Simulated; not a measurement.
# Sm2Pd2K2O6, r2SCAN: a self-consistent calculation at fixed positions

Program: an electronic-structure code (development build), plane waves with its own PAW datasets. The cell is a slab in vacuum. It was generated, and needn't be a real material.

## Input

Lengths are in Å, energies in eV and positions fractional. Keys for the starting density, mixing and convergence are left out.

```yaml
crystal:
  lattice:
    - [7.50864, 0.0, 0.0]
    - [1.698615, -6.787664, 0.0]
    - [0.0, 0.0, 19.99910376]
  atoms:
    - { symbol: Sm, position: [0.939709, 0.234184, 0.48360531] }
    - { symbol: Sm, position: [0.075747, 0.663496, 0.42501905] }
    - { symbol: Pd, position: [0.243449, 0.888184, 0.52931882] }
    - { symbol: Pd, position: [0.808259, 0.8512, 0.54561375] }
    - { symbol: K, position: [0.551979, 0.732695, 0.42882174] }
    - { symbol: K, position: [0.447529, 0.200719, 0.47562241] }
    - { symbol: O, position: [0.904705, 0.543839, 0.50460612] }
    - { symbol: O, position: [0.161429, 0.188736, 0.57382689] }
    - { symbol: O, position: [0.797803, 0.974028, 0.43966113] }
    - { symbol: O, position: [0.194429, 0.979458, 0.45145449] }
    - { symbol: O, position: [0.756972, 0.129255, 0.57498095] }
    - { symbol: O, position: [0.309464, 0.556669, 0.50987349] }
kpoints:
  mp_grid: { grid: [3, 3, 1], shift: [0.0, 0.5, 0.0] }
magnetization:
  spin_polarized: false
scf:
  occupations: { method: fermi_dirac }
hamiltonian:
  pseudopotentials: { kind: paw }
  xc: r2scan
efield:
  axis: 3
  dipole_correction: true
basis:
  ecutwfc: 500
```

## Result

- Free energy: -36969.6929 eV per cell, -3080.8077 eV per atom (its zero depends on the PAW datasets)
- Energy extrapolated to zero smearing: -36969.4219 eV per cell
- Valence electrons: 122
- k-points at the start of the run: 5
- Spin: not polarised

Electrons near each atom are the smooth valence density's integral over a sphere (radii in Å: Sm 1.40, Pd 1.40, K 1.40, O 0.95). The spheres may overlap, only waves up to 11 Å⁻¹ are summed, and the values aren't ionic charges.

| Atom | Electrons |
|---|---|
| Sm 1 | 13.71 |
| Sm 2 | 13.69 |
| Pd 3 | 17.78 |
| Pd 4 | 17.08 |
| K 5 | 7.86 |
| K 6 | 7.88 |
| O 7 | 5.62 |
| O 8 | 5.39 |
| O 9 | 5.52 |
| O 10 | 5.85 |
| O 11 | 5.46 |
| O 12 | 5.48 |

Long-wave Fourier components of the smooth valence density, as its integral over the cell times exp(-iG·r), in electrons:

| h k l | d, Å | Re | Im |
|---|---|---|---|
| 0 0 1 | 19.999 | -115 | -3.35 |
| 0 0 2 | 10.000 | 95.1 | 5.15 |
| 1 0 0 | 7.284 | 26.8 | -3.51 |
| 1 0 1 | 6.844 | -27.7 | 3.12 |
| 1 0 -1 | 6.844 | -22.5 | 4.19 |
| 0 1 0 | 6.788 | 24.6 | 17.5 |
| 0 0 3 | 6.666 | -67.8 | -4.65 |
| 0 1 1 | 6.428 | -17.9 | -9.60 |
| 0 1 -1 | 6.428 | -28.5 | -22.0 |
| 1 0 2 | 5.888 | 24.9 | -3.37 |
| 1 0 -2 | 5.888 | 16.0 | -4.77 |
| 1 1 0 | 5.704 | 4.02 | 4.14 |
| 0 1 2 | 5.616 | 11.3 | 0.40 |
| 0 1 -2 | 5.616 | 27.2 | 22.1 |

This state isn't known to be the ground state.
